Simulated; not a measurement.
# BaO8B2, r2SCAN: a self-consistent calculation at fixed positions

Program: an electronic-structure code (development build), plane waves with its own PAW datasets. The cell is disordered. It was generated, and needn't be a real material.

## Input

Lengths are in Å, energies in eV and positions fractional. Keys for the starting density, mixing and convergence are left out.

```yaml
crystal:
  lattice:
    - [5.575781, -0.549555, -0.170527]
    - [0.35091, 5.283685, 0.204097]
    - [0.58447, 0.049467, 4.436975]
  atoms:
    - { symbol: Ba, position: [0.499709, 0.371595, 0.277934] }
    - { symbol: O, position: [0.054279, 0.622055, 0.476201] }
    - { symbol: O, position: [0.90981, 0.245014, 0.60989] }
    - { symbol: O, position: [0.820639, 0.816657, 0.306348] }
    - { symbol: O, position: [0.020609, 0.685581, 0.921923] }
    - { symbol: O, position: [0.088618, 0.342763, 0.920414] }
    - { symbol: O, position: [0.938594, 0.022688, 0.974364] }
    - { symbol: O, position: [0.757167, 0.66972, 0.696038] }
    - { symbol: O, position: [0.261641, 0.881483, 0.182999] }
    - { symbol: B, position: [0.427026, 0.787861, 0.791636] }
    - { symbol: B, position: [0.143313, 0.968571, 0.5972] }
kpoints:
  mp_grid: { grid: [3, 4, 4], shift: [0.0, 0.0, 0.5] }
magnetization:
  spin_polarized: false
scf:
  occupations: { method: fermi_dirac }
  lower_state_search: "off"
hamiltonian:
  pseudopotentials: { kind: paw }
  xc: r2scan
basis:
  ecutwfc: 500
```

## Result

- Free energy: -10792.6817 eV per cell, -981.1529 eV per atom (its zero depends on the PAW datasets)
- Energy extrapolated to zero smearing: -10792.5592 eV per cell
- Valence electrons: 64
- k-points at the start of the run: 24
- Spin: not polarised

Electrons near each atom are the smooth valence density's integral over a sphere (radii in Å: Ba 1.40, O 0.95, B 1.15). The spheres may overlap, only waves up to 11 Å⁻¹ are summed, and the values aren't ionic charges.

| Atom | Electrons |
|---|---|
| Ba 1 | 7.29 |
| O 2 | 5.33 |
| O 3 | 5.33 |
| O 4 | 5.30 |
| O 5 | 5.31 |
| O 6 | 5.31 |
| O 7 | 5.34 |
| O 8 | 5.38 |
| O 9 | 5.44 |
| B 10 | 2.11 |
| B 11 | 2.18 |

Long-wave Fourier components of the smooth valence density, as its integral over the cell times exp(-iG·r), in electrons:

| h k l | d, Å | Re | Im |
|---|---|---|---|
| 1 0 0 | 5.574 | 19.5 | 1.71 |
| 0 1 0 | 5.286 | -1.85 | 9.09 |
| 0 0 1 | 4.445 | 1.61 | 0.66 |
| 1 -1 0 | 3.913 | 3.15 | -4.39 |
| 1 1 0 | 3.763 | -0.13 | 2.37 |
| 1 0 1 | 3.660 | -0.94 | 3.37 |
| 0 1 1 | 3.510 | 6.79 | -4.52 |
| 1 0 -1 | 3.316 | 7.38 | -13.8 |
| 0 1 -1 | 3.304 | 2.68 | 3.11 |
| 1 1 1 | 3.045 | 9.29 | -4.96 |
| 1 -1 1 | 2.974 | -4.21 | 0.88 |
| 1 -1 -1 | 2.901 | 8.65 | 3.87 |
| 2 0 0 | 2.787 | 5.61 | 3.32 |
| 1 1 -1 | 2.726 | -4.42 | 4.43 |

This state isn't known to be the ground state.
